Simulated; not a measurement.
# Ti2C2, PBE: a self-consistent calculation at fixed positions

Program: an electronic-structure code (development build), plane waves with its own PAW datasets. The cell is strained, with displaced atoms. It was generated, and needn't be a real material.

## Input

Lengths are in Å, energies in eV and positions fractional. Keys for the starting density, mixing and convergence are left out.

```yaml
crystal:
  lattice:
    - [-2.195064, 0.041447, 2.139904]
    - [2.240602, -0.0383, 2.185442]
    - [-0.079746, 4.475738, 0.003147]
  atoms:
    - { symbol: Ti, position: [0.968165, 0.998131, 0.002559], spin: 1, spin_axis: [-0.01781, 0.99984, 0.0007] }
    - { symbol: Ti, position: [0.490243, 0.501133, 0.530332], spin: 1, spin_axis: [-0.01781, 0.99984, 0.0007] }
    - { symbol: C, position: [0.010237, 0.990897, 0.480859] }
    - { symbol: C, position: [0.494544, 0.476959, 0.986435] }
kpoints:
  mp_grid: { grid: [6, 6, 4], shift: [0.0, 0.0, 0.0] }
magnetization:
  noncollinear: true
  spin_orbit: false
scf:
  occupations: { method: fermi_dirac }
hamiltonian:
  pseudopotentials: { kind: paw }
  xc: pbe
basis:
  ecutwfc: 420
```

## Result

- Free energy: -5504.1426 eV per cell, -1376.0357 eV per atom (its zero depends on the PAW datasets)
- Energy extrapolated to zero smearing: -5504.1333 eV per cell
- Valence electrons: 32
- k-points at the start of the run: 76
- Spin: spinor wavefunctions, with every site's spin moment under 0.01 μB

Electrons near each atom are the smooth valence density's integral over a sphere (radii in Å: Ti 1.40, C 1.06). The spheres may overlap, only waves up to 11 Å⁻¹ are summed, and the values aren't ionic charges.

| Atom | Electrons |
|---|---|
| Ti 1 | 11.35 |
| Ti 2 | 11.39 |
| C 3 | 3.83 |
| C 4 | 3.87 |

Long-wave Fourier components of the smooth valence density, as its integral over the cell times exp(-iG·r), in electrons:

| h k l | d, Å | Re | Im |
|---|---|---|---|
| 0 0 1 | 4.474 | 0.17 | 1.52 |
| 0 1 0 | 3.128 | 0.01 | -0.09 |
| 1 0 0 | 3.064 | -0.14 | 0.78 |
| 0 1 -1 | 2.593 | 8.68 | 1.36 |
| 1 0 1 | 2.559 | 8.55 | -0.01 |
| 0 1 1 | 2.535 | 8.60 | -2.08 |
| 1 0 -1 | 2.498 | 8.23 | 3.35 |
| 0 0 2 | 2.237 | 13.6 | -1.53 |
| 1 -1 0 | 2.216 | 13.8 | 1.00 |
| 1 1 0 | 2.162 | 13.3 | 1.63 |
| 1 -1 1 | 2.015 | -0.03 | 1.39 |
| 1 -1 -1 | 1.958 | 0.07 | -0.23 |
| 1 1 1 | 1.948 | -0.06 | 1.71 |
| 1 1 -1 | 1.945 | 0.04 | 0.14 |

This state isn't known to be the ground state.
